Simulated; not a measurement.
# Mg2Mn4O8, r2SCAN: a self-consistent calculation at fixed positions

Program: an electronic-structure code (development build), plane waves with its own PAW datasets. The cell matches entry 1528844 of the Crystallography Open Database, at 0.988 times its volume per atom.

## Input

Lengths are in Å, energies in eV and positions fractional. Keys for the starting density, mixing and convergence are left out.

```yaml
crystal:
  lattice:
    - [0.0, 5.704189, 0.0]
    - [5.704189, 0.0, 0.0]
    - [2.852095, 2.852095, -4.623511]
  atoms:
    - { symbol: Mg, position: [0.0, 0.0, 0.0] }
    - { symbol: Mg, position: [0.75, 0.25, 0.5] }
    - { symbol: Mn, position: [0.875, 0.625, 0.75] }
    - { symbol: Mn, position: [0.375, 0.625, 0.25] }
    - { symbol: Mn, position: [0.375, 0.625, 0.75] }
    - { symbol: Mn, position: [0.375, 0.125, 0.25] }
    - { symbol: O, position: [0.624, 0.377, 0.246] }
    - { symbol: O, position: [0.127, 0.38, 0.746] }
    - { symbol: O, position: [0.13, 0.377, 0.246] }
    - { symbol: O, position: [0.127, 0.874, 0.746] }
    - { symbol: O, position: [0.126, 0.873, 0.254] }
    - { symbol: O, position: [0.623, 0.376, 0.754] }
    - { symbol: O, position: [0.62, 0.873, 0.254] }
    - { symbol: O, position: [0.623, 0.87, 0.754] }
kpoints:
  mp_grid: { grid: [4, 4, 4], shift: [0.0, 0.0, 0.0] }
magnetization:
  spin_polarized: false
scf:
  occupations: { method: gaussian, width: 0.0846 }
  lower_state_search: "off"
hamiltonian:
  pseudopotentials: { kind: paw }
  xc: r2scan
basis:
  ecutwfc: 500
```

## Result

- Free energy: -24017.8660 eV per cell, -1715.5619 eV per atom (its zero depends on the PAW datasets)
- Energy extrapolated to zero smearing: -24017.8225 eV per cell
- Valence electrons: 128
- k-points at the start of the run: 13
- Spin: not polarised

Electrons near each atom are the smooth valence density's integral over a sphere (radii in Å: Mg 1.40, Mn 1.40, O 0.95). The spheres may overlap, only waves up to 11 Å⁻¹ are summed, and the values aren't ionic charges.

| Atom | Electrons |
|---|---|
| Mg 1 | 10.52 |
| Mg 2 | 10.52 |
| Mn 3 | 14.72 |
| Mn 4 | 14.72 |
| Mn 5 | 14.72 |
| Mn 6 | 14.72 |
| O 7 | 5.71 |
| O 8 | 5.71 |
| O 9 | 5.71 |
| O 10 | 5.71 |
| O 11 | 5.71 |
| O 12 | 5.71 |
| O 13 | 5.71 |
| O 14 | 5.71 |

Long-wave Fourier components of the smooth valence density, as its integral over the cell times exp(-iG·r), in electrons:

| h k l | d, Å | Re | Im |
|---|---|---|---|
| 0 1 0 | 4.855 | -9.93 | 9.93 |
| 0 1 1 | 4.855 | -9.93 | -9.93 |
| 1 0 0 | 4.855 | -9.93 | -9.93 |
| 1 0 1 | 4.855 | -9.93 | 9.93 |
| 1 1 0 | 3.039 | 14.3 | 0.00 |
| 1 1 2 | 3.039 | 14.3 | 0.00 |
| 1 -1 1 | 3.039 | 14.3 | 0.00 |
| 1 -1 -1 | 3.039 | 14.3 | 0.00 |
| 0 2 1 | 2.852 | 14.0 | 0.00 |
| 2 0 1 | 2.852 | 14.0 | 0.00 |
| 0 1 2 | 2.712 | 20.2 | -20.2 |
| 0 1 -1 | 2.712 | 20.2 | 20.2 |
| 1 0 2 | 2.712 | 20.2 | 20.2 |
| 1 0 -1 | 2.712 | 20.2 | -20.2 |

This state isn't known to be the ground state.
